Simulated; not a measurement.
# Sb4Pd2Nd2, r2SCAN: a self-consistent calculation at fixed positions

Program: an electronic-structure code (development build), plane waves with its own PAW datasets. The cell is strained, with displaced atoms. It was generated, and needn't be a real material.

## Input

Lengths are in Å, energies in eV and positions fractional. Keys for the starting density, mixing and convergence are left out.

```yaml
crystal:
  lattice:
    - [4.438211, 0.152873, 0.029927]
    - [0.152873, 4.329771, 0.062577]
    - [0.065403, 0.136758, 9.421077]
  atoms:
    - { symbol: Sb, position: [0.73687, 0.211178, 0.498675] }
    - { symbol: Sb, position: [0.227707, 0.757934, 0.508667] }
    - { symbol: Pd, position: [0.75538, 0.244568, 0.993914] }
    - { symbol: Pd, position: [0.261098, 0.79439, 0.999902] }
    - { symbol: Nd, position: [0.228238, 0.25038, 0.258145] }
    - { symbol: Nd, position: [0.770015, 0.781954, 0.736068] }
    - { symbol: Sb, position: [0.258862, 0.225095, 0.666311] }
    - { symbol: Sb, position: [0.724453, 0.774607, 0.346644] }
kpoints:
  mp_grid: { grid: [4, 4, 2], shift: [0.0, 0.5, 0.0] }
magnetization:
  spin_polarized: false
scf:
  occupations: { method: fermi_dirac }
  lower_state_search: standard
hamiltonian:
  pseudopotentials: { kind: paw }
  xc: r2scan
basis:
  ecutwfc: 500
```

## Result

- Free energy: -54647.3355 eV per cell, -6830.9169 eV per atom (its zero depends on the PAW datasets)
- Energy extrapolated to zero smearing: -54647.0180 eV per cell
- Valence electrons: 124
- k-points at the start of the run: 16
- Spin: not polarised

Electrons near each atom are the smooth valence density's integral over a sphere (radii in Å: Sb 1.40, Pd 1.40, Nd 1.40). The spheres may overlap, only waves up to 11 Å⁻¹ are summed, and the values aren't ionic charges.

| Atom | Electrons |
|---|---|
| Sb 1 | 13.78 |
| Sb 2 | 13.72 |
| Pd 3 | 17.07 |
| Pd 4 | 17.06 |
| Nd 5 | 11.63 |
| Nd 6 | 11.73 |
| Sb 7 | 13.55 |
| Sb 8 | 13.60 |

Long-wave Fourier components of the smooth valence density, as its integral over the cell times exp(-iG·r), in electrons:

| h k l | d, Å | Re | Im |
|---|---|---|---|
| 0 0 1 | 9.418 | -10.5 | 1.91 |
| 0 0 2 | 4.709 | 24.0 | 0.17 |
| 1 0 0 | 4.430 | 0.18 | 0.00 |
| 0 1 0 | 4.321 | 13.2 | -0.40 |
| 1 0 1 | 4.027 | 0.85 | -0.14 |
| 1 0 -1 | 3.990 | -0.94 | -1.98 |
| 0 1 1 | 3.970 | -0.20 | 0.05 |
| 0 1 -1 | 3.886 | -1.50 | -3.70 |
| 1 0 2 | 3.246 | -17.8 | 0.43 |
| 0 1 2 | 3.229 | -8.58 | 1.16 |
| 1 0 -2 | 3.207 | 15.8 | 2.73 |
| 1 1 0 | 3.206 | 9.55 | 0.04 |
| 0 1 -2 | 3.140 | 16.1 | 1.52 |
| 0 0 3 | 3.139 | 27.1 | 0.57 |

This state isn't known to be the ground state.
